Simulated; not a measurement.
# K2Mn2F10, r2SCAN: a self-consistent calculation at fixed positions

Program: an electronic-structure code (development build), plane waves with its own PAW datasets. The cell is a known structure type with other elements put in, at an estimated volume. It was generated, and needn't be a real material.

## Input

Lengths are in Å, energies in eV and positions fractional. Keys for the starting density, mixing and convergence are left out.

```yaml
crystal:
  lattice:
    - [4.925207, 3.498699, 0.0]
    - [4.925207, -3.498699, 0.0]
    - [3.529231, 0.0, -7.412504]
  atoms:
    - { symbol: K, position: [0.0, 0.0, 0.0] }
    - { symbol: K, position: [0.0, 0.0, 0.5] }
    - { symbol: Mn, position: [0.4993, 0.5007, 0.75] }
    - { symbol: Mn, position: [0.5007, 0.4993, 0.25] }
    - { symbol: F, position: [0.8943, 0.1057, 0.75] }
    - { symbol: F, position: [0.1057, 0.8943, 0.25] }
    - { symbol: F, position: [0.7407, 0.3203, 0.0293] }
    - { symbol: F, position: [0.6797, 0.2593, 0.4707] }
    - { symbol: F, position: [0.2593, 0.6797, 0.9707] }
    - { symbol: F, position: [0.3203, 0.7407, 0.5293] }
    - { symbol: F, position: [0.2853, 0.2079, 0.897] }
    - { symbol: F, position: [0.7921, 0.7147, 0.603] }
    - { symbol: F, position: [0.7147, 0.7921, 0.103] }
    - { symbol: F, position: [0.2079, 0.2853, 0.397] }
kpoints:
  mp_grid: { grid: [4, 4, 3], shift: [0.0, 0.0, 0.5] }
magnetization:
  spin_polarized: false
scf:
  occupations: { method: cold, width: 0.1681 }
  lower_state_search: "off"
hamiltonian:
  pseudopotentials: { kind: paw }
  xc: r2scan
basis:
  ecutwfc: 500
```

## Result

- Free energy: -18973.5633 eV per cell, -1355.2545 eV per atom (its zero depends on the PAW datasets)
- Energy extrapolated to zero smearing: -18973.5486 eV per cell
- Valence electrons: 118
- k-points at the start of the run: 17
- Spin: not polarised

Electrons near each atom are the smooth valence density's integral over a sphere (radii in Å: K 1.40, Mn 1.40, F 0.96). The spheres may overlap, only waves up to 11 Å⁻¹ are summed, and the values aren't ionic charges.

| Atom | Electrons |
|---|---|
| K 1 | 8.38 |
| K 2 | 8.38 |
| Mn 3 | 13.32 |
| Mn 4 | 13.32 |
| F 5 | 6.58 |
| F 6 | 6.58 |
| F 7 | 6.60 |
| F 8 | 6.60 |
| F 9 | 6.60 |
| F 10 | 6.60 |
| F 11 | 6.56 |
| F 12 | 6.56 |
| F 13 | 6.56 |
| F 14 | 6.56 |

Long-wave Fourier components of the smooth valence density, as its integral over the cell times exp(-iG·r), in electrons:

| h k l | d, Å | Re | Im |
|---|---|---|---|
| 0 1 0 | 5.499 | -6.33 | 0.00 |
| 1 0 0 | 5.499 | -6.33 | 0.00 |
| 0 1 1 | 5.115 | 3.56 | 0.00 |
| 1 0 1 | 5.115 | -3.56 | 0.00 |
| 1 1 0 | 4.447 | 47.7 | 0.00 |
| 0 1 -1 | 3.943 | -2.78 | 0.00 |
| 1 0 -1 | 3.943 | 2.78 | 0.00 |
| 1 1 2 | 3.748 | -10.4 | 0.00 |
| 0 0 2 | 3.706 | 6.60 | 0.00 |
| 0 1 2 | 3.540 | 41.2 | 0.00 |
| 1 0 2 | 3.540 | 41.2 | 0.00 |
| 1 -1 0 | 3.499 | 36.3 | 0.00 |
| 1 -1 1 | 3.164 | -6.85 | 0.00 |
| 1 -1 -1 | 3.164 | 6.85 | 0.00 |

This state isn't known to be the ground state.
